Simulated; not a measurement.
# Na4Zr2S6, r2SCAN: a self-consistent calculation at fixed positions

Program: an electronic-structure code (development build), plane waves with its own PAW datasets. The cell is a known structure type with other elements put in, then strained and with its atoms displaced. It was generated, and needn't be a real material.

## Input

Lengths are in Å, energies in eV and positions fractional. Keys for the starting density, mixing and convergence are left out.

```yaml
crystal:
  lattice:
    - [6.542965, 0.0906, -0.069709]
    - [3.192919, -5.663948, 0.073118]
    - [2.279944, 0.154129, -6.422391]
  atoms:
    - { symbol: Na, position: [0.007499, 0.001361, 0.001608] }
    - { symbol: Na, position: [0.156725, 0.689532, 0.501021] }
    - { symbol: Na, position: [0.853422, 0.307195, 0.501607] }
    - { symbol: Zr, position: [0.666641, 0.667618, 0.002972] }
    - { symbol: Zr, position: [0.334909, 0.334761, 0.999401] }
    - { symbol: Na, position: [0.498406, 0.005754, 0.505784] }
    - { symbol: S, position: [0.926959, 0.632851, 0.22106] }
    - { symbol: S, position: [0.424519, 0.646224, 0.777952] }
    - { symbol: S, position: [0.070117, 0.36604, 0.771788] }
    - { symbol: S, position: [0.567402, 0.359773, 0.220603] }
    - { symbol: S, position: [0.28612, 0.991107, 0.219781] }
    - { symbol: S, position: [0.704291, 0.005356, 0.777372] }
kpoints:
  mp_grid: { grid: [4, 3, 3], shift: [0.0, 0.5, 0.5] }
magnetization:
  spin_polarized: false
scf:
  occupations: { method: fermi_dirac }
  lower_state_search: "off"
hamiltonian:
  pseudopotentials: { kind: paw }
  xc: r2scan
basis:
  ecutwfc: 500
```

## Result

- Free energy: -19799.6474 eV per cell, -1649.9706 eV per atom (its zero depends on the PAW datasets)
- Energy extrapolated to zero smearing: -19799.6474 eV per cell
- Valence electrons: 96
- k-points at the start of the run: 19
- Spin: not polarised

Electrons near each atom are the smooth valence density's integral over a sphere (radii in Å: Na 1.40, Zr 1.40, S 1.32). The spheres may overlap, only waves up to 11 Å⁻¹ are summed, and the values aren't ionic charges.

| Atom | Electrons |
|---|---|
| Na 1 | 8.40 |
| Na 2 | 8.33 |
| Na 3 | 8.32 |
| Zr 4 | 9.99 |
| Zr 5 | 9.98 |
| Na 6 | 8.32 |
| S 7 | 5.49 |
| S 8 | 5.46 |
| S 9 | 5.48 |
| S 10 | 5.48 |
| S 11 | 5.52 |
| S 12 | 5.52 |

Long-wave Fourier components of the smooth valence density, as its integral over the cell times exp(-iG·r), in electrons:

| h k l | d, Å | Re | Im |
|---|---|---|---|
| 0 0 1 | 6.394 | 8.66 | 0.29 |
| 0 1 0 | 5.705 | -2.08 | -0.14 |
| 1 0 0 | 5.438 | -2.51 | -0.93 |
| 1 1 0 | 5.379 | -2.55 | -0.47 |
| 1 0 1 | 5.018 | -3.62 | -0.29 |
| 1 1 1 | 4.848 | -3.34 | -0.89 |
| 0 1 -1 | 4.339 | -3.17 | 0.13 |
| 0 1 1 | 4.179 | -2.47 | 0.79 |
| 1 1 -1 | 3.639 | 0.62 | 0.14 |
| 1 0 -1 | 3.608 | -0.89 | 0.32 |
| 1 -1 0 | 3.252 | -2.90 | 0.03 |
| 1 0 2 | 3.252 | 2.97 | -0.35 |
| 2 1 1 | 3.237 | -1.84 | 0.15 |
| 1 2 0 | 3.215 | -1.18 | -0.12 |

This state isn't known to be the ground state.
